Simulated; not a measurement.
# S8Au2As2Na2, PBE: a self-consistent calculation at fixed positions

Program: an electronic-structure code (development build), plane waves with its own PAW datasets. The cell is a slab in vacuum. It was generated, and needn't be a real material.

## Input

Lengths are in Å, energies in eV and positions fractional. Keys for the starting density, mixing and convergence are left out.

```yaml
crystal:
  lattice:
    - [7.336879, 0.0, 0.0]
    - [-0.054543, 7.507722, 0.0]
    - [0.0, 0.0, 19.085121]
  atoms:
    - { symbol: S, position: [0.717925, 0.916717, 0.18802] }
    - { symbol: S, position: [0.912874, 0.413609, 0.185681] }
    - { symbol: S, position: [0.423923, 0.225432, 0.190901] }
    - { symbol: S, position: [0.213083, 0.729016, 0.185177] }
    - { symbol: S, position: [0.410149, 0.911803, 0.049812] }
    - { symbol: S, position: [0.218398, 0.409242, 0.050818] }
    - { symbol: S, position: [0.737056, 0.228018, 0.050095] }
    - { symbol: S, position: [0.915475, 0.714985, 0.046081] }
    - { symbol: Au, position: [0.555168, 0.064543, 0.280022] }
    - { symbol: Au, position: [0.052248, 0.568577, 0.284884] }
    - { symbol: As, position: [0.576251, 0.06831, 0.119507] }
    - { symbol: As, position: [0.068577, 0.551744, 0.118978] }
    - { symbol: Na, position: [0.54404, 0.557611, 0.11769] }
    - { symbol: Na, position: [0.065187, 0.067344, 0.118904] }
kpoints:
  mp_grid: { grid: [3, 3, 1], shift: [0.5, 0.0, 0.0] }
magnetization:
  spin_polarized: false
scf:
  occupations: { method: fermi_dirac }
  lower_state_search: "off"
hamiltonian:
  pseudopotentials: { kind: paw }
  xc: pbe
basis:
  ecutwfc: 420
```

## Result

- Free energy: -46198.0916 eV per cell, -3299.8637 eV per atom (its zero depends on the PAW datasets)
- Energy extrapolated to zero smearing: -46197.9888 eV per cell
- Valence electrons: 134
- k-points at the start of the run: 5
- Spin: not polarised

Electrons near each atom are the smooth valence density's integral over a sphere (radii in Å: S 1.32, Au 1.40, As 1.40, Na 1.40). The spheres may overlap, only waves up to 11 Å⁻¹ are summed, and the values aren't ionic charges.

| Atom | Electrons |
|---|---|
| S 1 | 5.54 |
| S 2 | 5.56 |
| S 3 | 5.49 |
| S 4 | 5.38 |
| S 5 | 5.25 |
| S 6 | 5.44 |
| S 7 | 5.27 |
| S 8 | 5.23 |
| Au 9 | 17.82 |
| Au 10 | 17.70 |
| As 11 | 14.99 |
| As 12 | 15.19 |
| Na 13 | 8.18 |
| Na 14 | 8.19 |

Long-wave Fourier components of the smooth valence density, as its integral over the cell times exp(-iG·r), in electrons:

| h k l | d, Å | Re | Im |
|---|---|---|---|
| 0 0 1 | 19.085 | 58.8 | -97.7 |
| 0 0 2 | 9.543 | -27.0 | -59.7 |
| 0 1 0 | 7.508 | -0.78 | -1.59 |
| 1 0 0 | 7.337 | 0.74 | 0.12 |
| 0 1 1 | 6.987 | -1.70 | -1.42 |
| 0 1 -1 | 6.987 | 0.67 | -1.61 |
| 1 0 1 | 6.848 | 0.48 | -0.14 |
| 1 0 -1 | 6.848 | 0.04 | -0.09 |
| 0 0 3 | 6.362 | -13.8 | -14.4 |
| 0 1 2 | 5.901 | -3.63 | 0.13 |
| 0 1 -2 | 5.901 | 1.11 | -0.03 |
| 1 0 2 | 5.816 | 0.91 | -0.05 |
| 1 0 -2 | 5.816 | 1.28 | -1.15 |
| 1 -1 0 | 5.266 | -53.9 | -0.20 |

This state isn't known to be the ground state.
